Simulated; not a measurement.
# In5CoHo, PBE: a self-consistent calculation at fixed positions

Program: an electronic-structure code (development build), plane waves with its own PAW datasets. The cell is strained, with displaced atoms. It was generated, and needn't be a real material.

## Input

Lengths are in Å, energies in eV and positions fractional. Keys for the starting density, mixing and convergence are left out.

```yaml
crystal:
  lattice:
    - [4.557344, 0.026481, -0.028047]
    - [0.026481, 4.53043, -0.00256]
    - [-0.045713, -0.004172, 7.483365]
  atoms:
    - { symbol: In, position: [0.052603, 0.516022, 0.301519] }
    - { symbol: In, position: [0.49342, 0.956987, 0.265921] }
    - { symbol: In, position: [0.030385, 0.495916, 0.676619] }
    - { symbol: In, position: [0.492629, 0.092766, 0.684476] }
    - { symbol: Co, position: [0.990417, 0.972447, 0.505998] }
    - { symbol: In, position: [0.460932, 0.479896, 0.974437] }
    - { symbol: Ho, position: [0.086996, 0.048658, 0.02162] }
kpoints:
  mp_grid: { grid: [4, 4, 3], shift: [0.5, 0.0, 0.5] }
magnetization:
  spin_polarized: false
scf:
  occupations: { method: fermi_dirac }
  lower_state_search: "off"
hamiltonian:
  pseudopotentials: { kind: paw }
  xc: pbe
basis:
  ecutwfc: 420
```

## Result

- Free energy: -44431.5064 eV per cell, -6347.3581 eV per atom (its zero depends on the PAW datasets)
- Energy extrapolated to zero smearing: -44431.1445 eV per cell
- Valence electrons: 103
- k-points at the start of the run: 24
- Spin: not polarised

Electrons near each atom are the smooth valence density's integral over a sphere (radii in Å: In 1.40, Co 1.39, Ho 1.40). The spheres may overlap, only waves up to 11 Å⁻¹ are summed, and the values aren't ionic charges.

| Atom | Electrons |
|---|---|
| In 1 | 11.61 |
| In 2 | 11.61 |
| In 3 | 11.64 |
| In 4 | 11.58 |
| Co 5 | 16.62 |
| In 6 | 11.66 |
| Ho 7 | 19.20 |

Long-wave Fourier components of the smooth valence density, as its integral over the cell times exp(-iG·r), in electrons:

| h k l | d, Å | Re | Im |
|---|---|---|---|
| 0 0 1 | 7.483 | -0.27 | -1.68 |
| 1 0 0 | 4.557 | 18.9 | -16.4 |
| 0 1 0 | 4.530 | 18.9 | -5.87 |
| 1 0 -1 | 3.913 | -9.72 | -7.22 |
| 0 1 -1 | 3.877 | -12.5 | -2.45 |
| 0 1 1 | 3.874 | 2.55 | -11.1 |
| 1 0 1 | 3.871 | -13.8 | -11.5 |
| 0 0 2 | 3.741 | 10.0 | -8.99 |
| 1 1 0 | 3.232 | -0.32 | 1.52 |
| 1 -1 0 | 3.194 | 4.81 | -3.31 |
| 1 1 -1 | 2.977 | 18.0 | -14.6 |
| 1 1 1 | 2.957 | 6.14 | -11.7 |
| 1 -1 -1 | 2.946 | 11.1 | -2.52 |
| 1 -1 1 | 2.929 | 21.6 | 1.38 |

This state isn't known to be the ground state.
